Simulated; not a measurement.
# Lu2Cu6As4, a composed functional: a self-consistent calculation at fixed positions

Program: an electronic-structure code (development build), plane waves with its own PAW datasets. The cell is a crystal's, with a point defect. It was generated, and needn't be a real material.

## Input

Lengths are in Å, energies in eV and positions fractional. Keys for the starting density, mixing and convergence are left out.

```yaml
crystal:
  lattice:
    - [0.03321, 4.298125, -0.017178]
    - [4.165084, 0.03321, -0.024667]
    - [2.173006, 2.217103, -12.18258]
  atoms:
    - { symbol: Lu, position: [0.348676, 0.304589, 0.300242] }
    - { symbol: Lu, position: [0.635771, 0.650663, 0.697885] }
    - { symbol: Cu, position: [0.031187, 0.525413, 0.903001] }
    - { symbol: Cu, position: [0.57626, 0.080794, 0.876632] }
    - { symbol: Cu, position: [0.945113, 0.428398, 0.105644] }
    - { symbol: Cu, position: [0.492963, 0.002631, 0.092649] }
    - { symbol: Cu, position: [0.786675, 0.258169, 0.507679] }
    - { symbol: Cu, position: [0.232448, 0.750085, 0.49895] }
    - { symbol: As, position: [0.514949, 0.481678, 0.989474] }
    - { symbol: As, position: [0.832804, 0.940518, 0.205353] }
    - { symbol: As, position: [0.203827, 0.231418, 0.607886] }
    - { symbol: As, position: [0.811839, 0.827516, 0.387868] }
kpoints:
  mp_grid: { grid: [4, 5, 2], shift: [0.0, 0.0, 0.0] }
magnetization:
  spin_polarized: false
scf:
  occupations: { method: fermi_dirac, width: 0.0631 }
  lower_state_search: "off"
hamiltonian:
  pseudopotentials: { kind: paw }
  xc: { exchange: r2scan, correlation: pbe }
basis:
  ecutwfc: 500
```

## Result

- Free energy: -88723.5818 eV per cell, -7393.6318 eV per atom (its zero depends on the PAW datasets)
- Energy extrapolated to zero smearing: -88723.5515 eV per cell
- Valence electrons: 224
- k-points at the start of the run: 22
- Spin: not polarised

Electrons near each atom are the smooth valence density's integral over a sphere (radii in Å: Lu 1.40, Cu 1.40, As 1.40). The spheres may overlap, only waves up to 11 Å⁻¹ are summed, and the values aren't ionic charges.

| Atom | Electrons |
|---|---|
| Lu 1 | 22.76 |
| Lu 2 | 22.65 |
| Cu 3 | 18.53 |
| Cu 4 | 18.47 |
| Cu 5 | 18.78 |
| Cu 6 | 18.92 |
| Cu 7 | 18.68 |
| Cu 8 | 18.70 |
| As 9 | 14.58 |
| As 10 | 14.66 |
| As 11 | 14.26 |
| As 12 | 14.50 |

Long-wave Fourier components of the smooth valence density, as its integral over the cell times exp(-iG·r), in electrons:

| h k l | d, Å | Re | Im |
|---|---|---|---|
| 0 0 1 | 12.161 | 2.43 | -10.6 |
| 0 0 2 | 6.080 | 24.2 | -6.20 |
| 1 0 1 | 4.238 | -19.6 | 1.67 |
| 1 0 0 | 4.226 | -16.7 | 18.8 |
| 0 1 1 | 4.113 | -22.4 | -25.7 |
| 0 1 0 | 4.097 | -13.0 | -13.9 |
| 0 0 3 | 4.054 | -10.6 | 9.92 |
| 1 0 2 | 3.810 | 15.9 | -9.30 |
| 1 0 -1 | 3.784 | -5.80 | 20.9 |
| 0 1 2 | 3.722 | -10.2 | -5.82 |
| 0 1 -1 | 3.687 | 5.50 | 9.65 |
| 1 0 3 | 3.234 | -5.37 | -3.45 |
| 1 0 -2 | 3.208 | 7.78 | -4.72 |
| 0 1 3 | 3.182 | 2.48 | -2.29 |

This state isn't known to be the ground state.
